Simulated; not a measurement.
# YGeNi, a composed functional: a self-consistent calculation at fixed positions

Program: an electronic-structure code (development build), plane waves with its own PAW datasets. The cell is a known structure type with other elements put in, at an estimated volume. It was generated, and needn't be a real material.

## Input

Lengths are in Å, energies in eV and positions fractional. Keys for the starting density, mixing and convergence are left out.

```yaml
crystal:
  lattice:
    - [0.0, 2.981835, 2.981835]
    - [2.981835, 0.0, 2.981835]
    - [2.981835, 2.981835, 0.0]
  atoms:
    - { symbol: "Y", position: [0.5, 0.5, 0.5] }
    - { symbol: Ge, position: [0.0, 0.0, 0.0] }
    - { symbol: Ni, position: [0.25, 0.25, 0.25] }
kpoints:
  mp_grid: { grid: [5, 5, 5], shift: [0.0, 0.0, 0.0] }
magnetization:
  spin_polarized: false
scf:
  occupations: { method: fermi_dirac }
  lower_state_search: "off"
hamiltonian:
  pseudopotentials: { kind: paw }
  xc: { exchange: r2scan, correlation: pbe }
basis:
  ecutwfc: 500
```

## Result

- Free energy: -14007.9874 eV per cell, -4669.3291 eV per atom (its zero depends on the PAW datasets)
- Energy extrapolated to zero smearing: -14007.9315 eV per cell
- Valence electrons: 43
- k-points at the start of the run: 10
- Spin: not polarised

Electrons near each atom are the smooth valence density's integral over a sphere (radii in Å: Y 1.40, Ge 1.40, Ni 1.38). The spheres may overlap, only waves up to 11 Å⁻¹ are summed, and the values aren't ionic charges.

| Atom | Electrons |
|---|---|
| Y 1 | 9.15 |
| Ge 2 | 13.31 |
| Ni 3 | 18.10 |

Long-wave Fourier components of the smooth valence density, as the integral over the cell of the density times exp(-iG·r), in electrons:

| h k l | d, Å | Re | Im |
|---|---|---|---|
| 1 1 1 | 3.443 | 4.38 | 14.5 |
| 0 0 1 | 3.443 | 4.38 | -14.5 |
| 0 1 0 | 3.443 | 4.38 | -14.5 |
| 1 0 0 | 3.443 | 4.38 | -14.5 |
| 0 1 1 | 2.982 | 1.26 | 0.00 |
| 1 0 1 | 2.982 | 1.26 | 0.00 |
| 1 1 0 | 2.982 | 1.26 | 0.00 |
| 1 1 2 | 2.108 | 21.6 | 0.00 |
| 1 2 1 | 2.108 | 21.6 | 0.00 |
| 1 -1 0 | 2.108 | 21.6 | 0.00 |
| 2 1 1 | 2.108 | 21.6 | 0.00 |
| 0 1 -1 | 2.108 | 21.6 | 0.00 |
| 1 0 -1 | 2.108 | 21.6 | 0.00 |
| 0 1 2 | 1.798 | 4.38 | 9.48 |

This state isn't known to be the ground state. Spin polarisation was switched off, and a magnetic state may lie much lower.
